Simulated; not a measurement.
# Tm2O8Ta2, r2SCAN: a self-consistent calculation at fixed positions

Program: an electronic-structure code (development build), plane waves with its own PAW datasets. The cell is a known structure type with other elements put in, at an estimated volume. It was generated, and needn't be a real material.

## Input

Lengths are in Å, energies in eV and positions fractional. Keys for the starting density, mixing and convergence are left out.

```yaml
crystal:
  lattice:
    - [5.223611, 0.0, 0.0]
    - [0.0, 5.374462, 0.0]
    - [-0.566088, 0.0, 5.007341]
  atoms:
    - { symbol: Tm, position: [0.25, 0.7658, 0.0] }
    - { symbol: Tm, position: [0.75, 0.2342, 0.0] }
    - { symbol: O, position: [0.489, 0.434, 0.268] }
    - { symbol: O, position: [0.011, 0.434, 0.732] }
    - { symbol: O, position: [0.511, 0.566, 0.732] }
    - { symbol: O, position: [0.989, 0.566, 0.268] }
    - { symbol: Ta, position: [0.25, 0.3056, 0.5] }
    - { symbol: Ta, position: [0.75, 0.6944, 0.5] }
    - { symbol: O, position: [0.102, 0.084, 0.252] }
    - { symbol: O, position: [0.398, 0.084, 0.748] }
    - { symbol: O, position: [0.898, 0.916, 0.748] }
    - { symbol: O, position: [0.602, 0.916, 0.252] }
kpoints:
  mp_grid: { grid: [4, 4, 4], shift: [0.0, 0.0, 0.0] }
magnetization:
  spin_polarized: false
scf:
  occupations: { method: cold, width: 0.0129 }
  lower_state_search: standard
hamiltonian:
  pseudopotentials: { kind: paw }
  xc: r2scan
basis:
  ecutwfc: 500
```

## Result

- Free energy: -50299.2958 eV per cell, -4191.6080 eV per atom (its zero depends on the PAW datasets)
- Energy extrapolated to zero smearing: -50299.2960 eV per cell
- Valence electrons: 120
- k-points at the start of the run: 30
- Spin: not polarised

Electrons near each atom are the smooth valence density's integral over a sphere (radii in Å: Tm 1.40, O 0.95, Ta 1.40). The spheres may overlap, only waves up to 11 Å⁻¹ are summed, and the values aren't ionic charges.

| Atom | Electrons |
|---|---|
| Tm 1 | 20.88 |
| Tm 2 | 20.88 |
| O 3 | 5.85 |
| O 4 | 5.85 |
| O 5 | 5.85 |
| O 6 | 5.85 |
| Ta 7 | 12.29 |
| Ta 8 | 12.29 |
| O 9 | 5.85 |
| O 10 | 5.85 |
| O 11 | 5.85 |
| O 12 | 5.85 |

Long-wave Fourier components of the smooth valence density, as its integral over the cell times exp(-iG·r), in electrons:

| h k l | d, Å | Re | Im |
|---|---|---|---|
| 0 1 0 | 5.375 | -3.96 | 0.00 |
| 0 0 1 | 5.007 | 16.9 | 0.00 |
| 1 1 0 | 3.734 | 13.1 | 0.00 |
| 1 -1 0 | 3.734 | -13.1 | 0.00 |
| 0 1 1 | 3.664 | 10.6 | 0.00 |
| 0 1 -1 | 3.664 | 10.6 | 0.00 |
| 1 1 -1 | 3.116 | 44.7 | 0.00 |
| 1 -1 -1 | 3.116 | -44.7 | 0.00 |
| 1 1 1 | 2.884 | 42.1 | 0.00 |
| 1 -1 1 | 2.884 | -42.1 | 0.00 |
| 0 2 0 | 2.687 | -17.7 | 0.00 |
| 2 0 0 | 2.595 | -18.5 | 0.00 |
| 0 0 2 | 2.504 | 6.80 | 0.00 |
| 2 0 -1 | 2.418 | -6.54 | 0.00 |

This state isn't known to be the ground state.
